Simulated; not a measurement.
# Zn4Yb4, PBE: a self-consistent calculation at fixed positions

Program: an electronic-structure code (development build), plane waves with its own PAW datasets. The cell is strained, with displaced atoms. It was generated, and needn't be a real material.

## Input

Lengths are in Å, energies in eV and positions fractional. Keys for the starting density, mixing and convergence are left out.

```yaml
crystal:
  lattice:
    - [3.581229, -0.000433, -3.595867]
    - [0.009928, 7.169221, 0.010795]
    - [3.585238, 0.010362, 3.599876]
  atoms:
    - { symbol: Zn, position: [0.996051, 0.209556, 0.469593] }
    - { symbol: Zn, position: [0.021936, 0.74545, 0.488208] }
    - { symbol: Zn, position: [0.482157, 0.264986, 0.028904] }
    - { symbol: Zn, position: [0.553821, 0.766237, 0.982574] }
    - { symbol: Yb, position: [0.990844, 0.007906, 0.999746] }
    - { symbol: Yb, position: [0.045472, 0.510679, 0.017017] }
    - { symbol: Yb, position: [0.500017, 0.99243, 0.521285] }
    - { symbol: Yb, position: [0.520182, 0.475145, 0.507035] }
kpoints:
  mp_grid: { grid: [4, 3, 4], shift: [0.5, 0.5, 0.5] }
magnetization:
  spin_polarized: false
scf:
  occupations: { method: fermi_dirac }
  lower_state_search: "off"
hamiltonian:
  pseudopotentials: { kind: paw }
  xc: pbe
basis:
  ecutwfc: 420
```

## Result

- Free energy: -68458.3793 eV per cell, -8557.2974 eV per atom (its zero depends on the PAW datasets)
- Energy extrapolated to zero smearing: -68458.1667 eV per cell
- Valence electrons: 144
- k-points at the start of the run: 24
- Spin: not polarised

Electrons near each atom are the smooth valence density's integral over a sphere (radii in Å: Zn 1.40, Yb 1.40). The spheres may overlap, only waves up to 11 Å⁻¹ are summed, and the values aren't ionic charges.

| Atom | Electrons |
|---|---|
| Zn 1 | 11.24 |
| Zn 2 | 11.18 |
| Zn 3 | 11.24 |
| Zn 4 | 11.21 |
| Yb 5 | 22.08 |
| Yb 6 | 22.05 |
| Yb 7 | 22.07 |
| Yb 8 | 22.04 |

Long-wave Fourier components of the smooth valence density, as its integral over the cell times exp(-iG·r), in electrons:

| h k l | d, Å | Re | Im |
|---|---|---|---|
| 0 1 0 | 7.169 | 2.86 | -1.66 |
| 0 0 1 | 5.081 | 0.07 | -2.03 |
| 1 0 0 | 5.075 | -0.15 | -0.89 |
| 0 1 1 | 4.153 | -5.78 | 5.68 |
| 1 -1 0 | 4.143 | 4.54 | 1.60 |
| 1 1 0 | 4.142 | 0.60 | 7.72 |
| 0 1 -1 | 4.137 | 1.78 | -1.59 |
| 1 0 -1 | 3.598 | 36.3 | 3.56 |
| 0 2 0 | 3.585 | 35.4 | 1.64 |
| 1 0 1 | 3.583 | 33.8 | -9.99 |
| 1 -1 -1 | 3.220 | 5.29 | 9.86 |
| 1 1 -1 | 3.212 | -8.43 | 7.33 |
| 1 1 1 | 3.209 | -4.00 | 5.92 |
| 1 -1 1 | 3.202 | 3.23 | 9.60 |

This state isn't known to be the ground state.
